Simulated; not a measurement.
# Pt2Yb2Se4, a composed functional: a self-consistent calculation at fixed positions

Program: an electronic-structure code (development build), plane waves with its own PAW datasets. The cell is a known structure type with other elements put in, at an estimated volume. It was generated, and needn't be a real material.

## Input

Lengths are in Å, energies in eV and positions fractional. Keys for the starting density, mixing and convergence are left out.

```yaml
crystal:
  lattice:
    - [0.0, 5.468387, 0.0]
    - [5.468387, 0.0, 0.0]
    - [2.734194, 2.734194, -6.025334]
  atoms:
    - { symbol: Pt, position: [0.02, 0.02, 0.96] }
    - { symbol: Pt, position: [0.77, 0.27, 0.46] }
    - { symbol: Yb, position: [0.52, 0.52, 0.96] }
    - { symbol: Yb, position: [0.27, 0.77, 0.46] }
    - { symbol: Se, position: [0.21, 0.21, 0.58] }
    - { symbol: Se, position: [0.96, 0.46, 0.08] }
    - { symbol: Se, position: [0.75, 0.75, 0.5] }
    - { symbol: Se, position: [0.5, 0.0, 0.0] }
kpoints:
  mp_grid: { grid: [4, 4, 3], shift: [0.0, 0.0, 0.0] }
magnetization:
  spin_polarized: false
scf:
  occupations: { method: fermi_dirac }
  lower_state_search: "off"
hamiltonian:
  pseudopotentials: { kind: paw }
  xc: { exchange: { b88: 0.5, pbe: 0.5 }, correlation: lyp }
basis:
  ecutwfc: 420
```

## Result

- Free energy: -74565.0171 eV per cell, -9320.6271 eV per atom (its zero depends on the PAW datasets)
- Energy extrapolated to zero smearing: -74564.8776 eV per cell
- Valence electrons: 148
- k-points at the start of the run: 17
- Spin: not polarised

Electrons near each atom are the smooth valence density's integral over a sphere (radii in Å: Pt 1.40, Yb 1.40, Se 1.40). The spheres may overlap, only waves up to 11 Å⁻¹ are summed, and the values aren't ionic charges.

| Atom | Electrons |
|---|---|
| Pt 1 | 16.93 |
| Pt 2 | 16.93 |
| Yb 3 | 22.10 |
| Yb 4 | 22.10 |
| Se 5 | 15.30 |
| Se 6 | 15.30 |
| Se 7 | 15.21 |
| Se 8 | 15.21 |

Long-wave Fourier components of the smooth valence density, as its integral over the cell times exp(-iG·r), in electrons:

| h k l | d, Å | Re | Im |
|---|---|---|---|
| 0 1 0 | 4.980 | -0.92 | 3.24 |
| 0 1 1 | 4.980 | -0.92 | -3.24 |
| 1 0 0 | 4.980 | -3.24 | -0.92 |
| 1 0 1 | 4.980 | -3.24 | 0.92 |
| 1 1 2 | 3.254 | 12.8 | 25.5 |
| 1 1 0 | 3.254 | 12.8 | -25.5 |
| 1 -1 1 | 3.254 | 12.8 | 25.5 |
| 1 -1 -1 | 3.254 | 12.8 | -25.5 |
| 0 1 2 | 3.237 | -11.9 | 14.1 |
| 0 1 -1 | 3.237 | -11.9 | -14.1 |
| 1 0 2 | 3.237 | -14.1 | -11.9 |
| 1 0 -1 | 3.237 | -14.1 | 11.9 |
| 0 0 2 | 3.013 | 82.0 | 8.06 |
| 0 2 1 | 2.734 | 91.7 | 0.00 |

This state isn't known to be the ground state.
